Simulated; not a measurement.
# Tm2Cl4, r2SCAN +U: a self-consistent calculation at fixed positions

Program: an electronic-structure code (development build), plane waves with its own PAW datasets. The cell is a known structure type with other elements put in, at an estimated volume. It was generated, and needn't be a real material.

## Input

Lengths are in Å, energies in eV and positions fractional. Keys for the starting density, mixing and convergence are left out.

```yaml
crystal:
  lattice:
    - [3.25935409, 3.25935409, 0.0]
    - [-3.25935409, 3.25935409, 0.0]
    - [0.0, 0.0, 6.51870819]
  atoms:
    - { symbol: Tm, position: [0.0, 0.0, 0.0], spin: 1.0 }
    - { symbol: Tm, position: [0.5, 0.5, 0.5], spin: -1.0 }
    - { symbol: Cl, position: [0.5, 0.0, 0.25] }
    - { symbol: Cl, position: [0.0, 0.5, 0.75] }
    - { symbol: Cl, position: [0.5, 0.0, 0.75] }
    - { symbol: Cl, position: [0.0, 0.5, 0.25] }
kpoints:
  mp_grid: { grid: [4, 4, 3], shift: [0.0, 0.0, 0.0] }
magnetization:
  spin_polarized: true
scf:
  occupations: { method: fermi_dirac }
hamiltonian:
  pseudopotentials: { kind: paw }
  xc: r2scan
  hubbard:
    projectors: all-electron-ortho-atomic
    sites: [{ species: Tm, l: f, u_eff: 2.74 }]
basis:
  ecutwfc: 500
```

## Result

- Free energy: -30194.5318 eV per cell, -5032.4220 eV per atom (its zero depends on the PAW datasets)
- Energy extrapolated to zero smearing: -30194.5299 eV per cell
- Valence electrons: 74
- k-points at the start of the run: 12
- Spin: collinear
- Total spin moment of the cell: about 0.0 μB

Electrons near each atom are the smooth valence density's integral over a sphere (radii in Å: Tm 1.40, Cl 1.28). The spheres may overlap, only waves up to 11 Å⁻¹ are summed, and the values aren't ionic charges. The spin moments are the program's own, from other spheres that don't overlap.

| Atom | Electrons | Spin moment, μB |
|---|---|---|
| Tm 1 | 20.82 | 1.02 |
| Tm 2 | 20.82 | -1.02 |
| Cl 3 | 6.33 | 0.00 |
| Cl 4 | 6.33 | 0.00 |
| Cl 5 | 6.33 | 0.00 |
| Cl 6 | 6.33 | 0.00 |

Long-wave Fourier components of the smooth valence density, as the integral over the cell of the density times exp(-iG·r), in electrons:

| h k l | d, Å | Re | Im |
|---|---|---|---|
| 0 1 1 | 3.764 | 35.5 | 0.00 |
| 0 1 -1 | 3.764 | 35.5 | 0.00 |
| 1 0 1 | 3.764 | 35.5 | 0.00 |
| 1 0 -1 | 3.764 | 35.5 | 0.00 |
| 0 0 2 | 3.259 | 17.4 | 0.00 |
| 1 1 0 | 3.259 | 17.4 | 0.00 |
| 1 -1 0 | 3.259 | 17.4 | 0.00 |
| 1 1 2 | 2.305 | 35.4 | 0.00 |
| 1 1 -2 | 2.305 | 35.4 | 0.00 |
| 1 -1 2 | 2.305 | 35.4 | 0.00 |
| 1 -1 -2 | 2.305 | 35.4 | 0.00 |
| 0 2 0 | 2.305 | 35.4 | 0.00 |
| 2 0 0 | 2.305 | 35.4 | 0.00 |
| 0 1 3 | 1.966 | 23.2 | 0.00 |

This state isn't known to be the ground state. An open f shell has many self-consistent states, and a run often ends in a higher one.
